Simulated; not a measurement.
# NdAg2, LDA: a self-consistent calculation at fixed positions

Program: an electronic-structure code (development build), plane waves with its own PAW datasets. The cell is a known structure type with other elements put in, at an estimated volume. It was generated, and needn't be a real material.

## Input

Lengths are in Å, energies in eV and positions fractional. Keys for the starting density, mixing and convergence are left out.

```yaml
crystal:
  lattice:
    - [4.36691173, 0.0, 0.0]
    - [-2.18345636, 3.78185984, 0.0]
    - [0.0, 0.0, 4.33571939]
  atoms:
    - { symbol: Nd, position: [0.0, 0.0, 0.0], spin: 3, spin_axis: [1.0, 0.0, 0.0] }
    - { symbol: Ag, position: [0.3333, 0.6667, 0.5] }
    - { symbol: Ag, position: [0.6666, 0.3333, 0.5] }
kpoints:
  mp_grid: { grid: [5, 5, 4], shift: [0.0, 0.0, 0.5] }
magnetization:
  noncollinear: true
  spin_orbit: false
  spin_spiral: { q: [0.0, 0.0, 0.0] }
scf:
  occupations: { method: fermi_dirac }
hamiltonian:
  pseudopotentials: { kind: paw }
  xc: lda
basis:
  ecutwfc: 420
```

## Result

- Free energy: -22060.3486 eV per cell, -7353.4495 eV per atom (its zero depends on the PAW datasets)
- Energy extrapolated to zero smearing: -22060.1241 eV per cell
- Valence electrons: 52
- k-points at the start of the run: 18
- Spin: spinor wavefunctions

Electrons near each atom are the smooth valence density's integral over a sphere (radii in Å: Nd 1.40, Ag 1.40). The spheres may overlap, only waves up to 11 Å⁻¹ are summed, and the values aren't ionic charges. The spin moments are the program's own, under a smooth weight round each atom that overlaps its neighbours', so an atom can show some of a neighbour's spin and they needn't add up to the total. Each is in the spiral's frame at its atom.

| Atom | Electrons | Spin moment (x, y, z), μB |
|---|---|---|
| Nd 1 | 11.48 | 3.22, 0.00, 0.00 |
| Ag 2 | 18.32 | 0.02, 0.00, 0.00 |
| Ag 3 | 18.32 | 0.02, 0.00, 0.00 |

Long-wave Fourier components of the smooth valence density, as its integral over the cell times exp(-iG·r), in electrons:

| h k l | d, Å | Re | Im |
|---|---|---|---|
| 0 0 1 | 4.336 | -21.6 | 0.00 |
| 0 1 0 | 3.782 | -6.15 | 0.00 |
| 1 0 0 | 3.782 | -6.15 | 0.00 |
| 1 -1 0 | 3.782 | -6.15 | 0.00 |
| 0 1 1 | 2.850 | 18.3 | 0.00 |
| 0 1 -1 | 2.850 | 18.3 | 0.00 |
| 1 -1 1 | 2.850 | 18.3 | 0.00 |
| 1 -1 -1 | 2.850 | 18.3 | 0.00 |
| 1 0 1 | 2.850 | 18.3 | 0.00 |
| 1 0 -1 | 2.850 | 18.3 | 0.00 |
| 1 1 0 | 2.183 | 22.6 | 0.01 |
| 1 -2 0 | 2.183 | 22.6 | 0.01 |
| 2 -1 0 | 2.183 | 22.6 | 0.01 |
| 0 0 2 | 2.168 | 22.4 | 0.00 |

This state isn't known to be the ground state. An open f shell has many self-consistent states, and a run often ends in a higher one.
